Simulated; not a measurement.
# Mn2Sn2Ir2, r2SCAN +U: a self-consistent calculation at fixed positions

Program: an electronic-structure code (development build), plane waves with its own PAW datasets. The cell is strained, with displaced atoms. It was generated, and needn't be a real material.

## Input

Lengths are in Å, energies in eV and positions fractional. Keys for the starting density, mixing and convergence are left out.

```yaml
crystal:
  lattice:
    - [-3.157585, 6.260836, 3.111364]
    - [3.134752, -0.032091, 3.152714]
    - [3.100328, 3.100624, 0.002332]
  atoms:
    - { symbol: Mn, position: [0.005782, 0.001609, 0.992368] }
    - { symbol: Mn, position: [0.502788, 0.508597, 0.995601] }
    - { symbol: Sn, position: [0.121729, 0.391541, 0.246504] }
    - { symbol: Sn, position: [0.632584, 0.889898, 0.231364] }
    - { symbol: Ir, position: [0.252337, 0.74456, 0.503222] }
    - { symbol: Ir, position: [0.759576, 0.241366, 0.488631] }
kpoints:
  mp_grid: { grid: [3, 5, 5], shift: [0.5, 0.5, 0.5] }
magnetization:
  spin_polarized: false
scf:
  occupations: { method: cold, width: 0.1374 }
  lower_state_search: "off"
hamiltonian:
  pseudopotentials: { kind: paw }
  xc: r2scan
  hubbard:
    projectors: all-electron-ortho-atomic
    sites: [{ species: Mn, l: d, u_eff: 2.71 }]
basis:
  ecutwfc: 500
```

## Result

- Free energy: -43771.9167 eV per cell, -7295.3194 eV per atom (its zero depends on the PAW datasets)
- Energy extrapolated to zero smearing: -43771.9143 eV per cell
- Valence electrons: 92
- k-points at the start of the run: 38
- Spin: not polarised

Electrons near each atom are the smooth valence density's integral over a sphere (radii in Å: Mn 1.40, Sn 1.40, Ir 1.40). The spheres may overlap, only waves up to 11 Å⁻¹ are summed, and the values aren't ionic charges.

| Atom | Electrons |
|---|---|
| Mn 1 | 14.21 |
| Mn 2 | 14.15 |
| Sn 3 | 12.54 |
| Sn 4 | 12.50 |
| Ir 5 | 15.88 |
| Ir 6 | 15.93 |

Eigenvalues of the Hubbard occupation matrices (for one spin):

- Mn 1 3d: 0.10 0.10 0.90 0.91 0.92
- Mn 2 3d: 0.08 0.09 0.91 0.91 0.92

Long-wave Fourier components of the smooth valence density, as the integral over the cell of the density times exp(-iG·r), in electrons:

| h k l | d, Å | Re | Im |
|---|---|---|---|
| 1 0 0 | 7.230 | 1.32 | 0.31 |
| 0 1 0 | 3.803 | 0.20 | 0.61 |
| 0 1 1 | 3.759 | -0.59 | 1.36 |
| 1 0 1 | 3.757 | 0.37 | 0.18 |
| 1 -1 0 | 3.647 | -2.00 | 20.8 |
| 2 0 0 | 3.615 | -0.87 | -18.1 |
| 1 1 1 | 3.597 | 0.42 | 17.4 |
| 0 0 1 | 3.594 | 0.93 | -18.3 |
| 1 1 0 | 3.141 | 25.2 | 0.81 |
| 2 0 1 | 3.123 | 25.1 | -2.09 |
| 1 -1 -1 | 3.123 | 24.9 | -3.19 |
| 2 -1 0 | 2.893 | -1.97 | 0.05 |
| 2 1 1 | 2.863 | 0.06 | 0.47 |
| 1 0 -1 | 2.860 | -2.17 | 0.66 |

A later search on this cell and these settings reached a state 46 meV per atom lower, so the state above isn't the ground state. Spin polarisation was switched off, and a magnetic state may lie much lower.
